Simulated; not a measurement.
# I2Ge2Ru2, a composed functional: a self-consistent calculation at fixed positions

Program: an electronic-structure code (development build), plane waves with its own PAW datasets. The cell is a known structure type with other elements put in, then strained and with its atoms displaced. It was generated, and needn't be a real material.

## Input

Lengths are in Å, energies in eV and positions fractional. Keys for the starting density, mixing and convergence are left out.

```yaml
crystal:
  lattice:
    - [4.434816, 0.099926, 0.051575]
    - [0.099926, 4.572554, 0.020651]
    - [0.083648, 0.033493, 7.192424]
  atoms:
    - { symbol: I, position: [0.286031, 0.283611, 0.710357] }
    - { symbol: I, position: [0.714552, 0.746816, 0.29818] }
    - { symbol: Ge, position: [0.240931, 0.249585, 0.176703] }
    - { symbol: Ge, position: [0.728274, 0.78351, 0.813044] }
    - { symbol: Ru, position: [0.822239, 0.22209, 0.020657], spin: 2.0 }
    - { symbol: Ru, position: [0.198759, 0.762407, 0.016937], spin: -2.0 }
kpoints:
  mp_grid: { grid: [4, 4, 3], shift: [0, 0, 0] }
magnetization:
  spin_polarized: true
scf:
  occupations: { method: fermi_dirac }
hamiltonian:
  pseudopotentials: { kind: paw }
  xc: { preset: r2scan0, exx: 0.051 }
basis:
  ecutwfc: 500
```

## Result

- Free energy: -35438.4441 eV per cell, -5906.4073 eV per atom (its zero depends on the PAW datasets)
- Energy extrapolated to zero smearing: -35438.3945 eV per cell
- Valence electrons: 94
- k-points at the start of the run: 26
- Spin: collinear
- Total spin moment of the cell: about -2.1 μB

Electrons near each atom are the smooth valence density's integral over a sphere (radii in Å: I 1.40, Ge 1.40, Ru 1.40). The spheres may overlap, only waves up to 11 Å⁻¹ are summed, and the values aren't ionic charges. The spin moments are the program's own, from other spheres that don't overlap.

| Atom | Electrons | Spin moment, μB |
|---|---|---|
| I 1 | 15.03 | -0.04 |
| I 2 | 15.04 | -0.05 |
| Ge 3 | 13.22 | 0.02 |
| Ge 4 | 12.81 | 0.09 |
| Ru 5 | 15.24 | -0.81 |
| Ru 6 | 15.11 | -1.20 |

Long-wave Fourier components of the smooth valence density, as its integral over the cell times exp(-iG·r), in electrons:

| h k l | d, Å | Re | Im |
|---|---|---|---|
| 0 0 1 | 7.191 | 31.2 | -2.85 |
| 0 1 0 | 4.569 | 2.66 | 0.19 |
| 1 0 0 | 4.431 | 2.83 | -0.70 |
| 0 1 1 | 3.871 | 7.69 | -1.77 |
| 0 1 -1 | 3.842 | 1.49 | -0.77 |
| 1 0 1 | 3.811 | 13.0 | -4.94 |
| 1 0 -1 | 3.734 | 6.82 | 1.14 |
| 0 0 2 | 3.595 | -11.8 | -5.14 |
| 1 1 0 | 3.253 | -20.3 | 1.76 |
| 1 -1 0 | 3.113 | 22.4 | 7.86 |
| 1 1 1 | 2.990 | 7.91 | -2.63 |
| 1 1 -1 | 2.939 | 23.0 | 1.31 |
| 1 -1 1 | 2.868 | -13.6 | 4.78 |
| 1 -1 -1 | 2.846 | -13.3 | 0.81 |

This state isn't known to be the ground state.
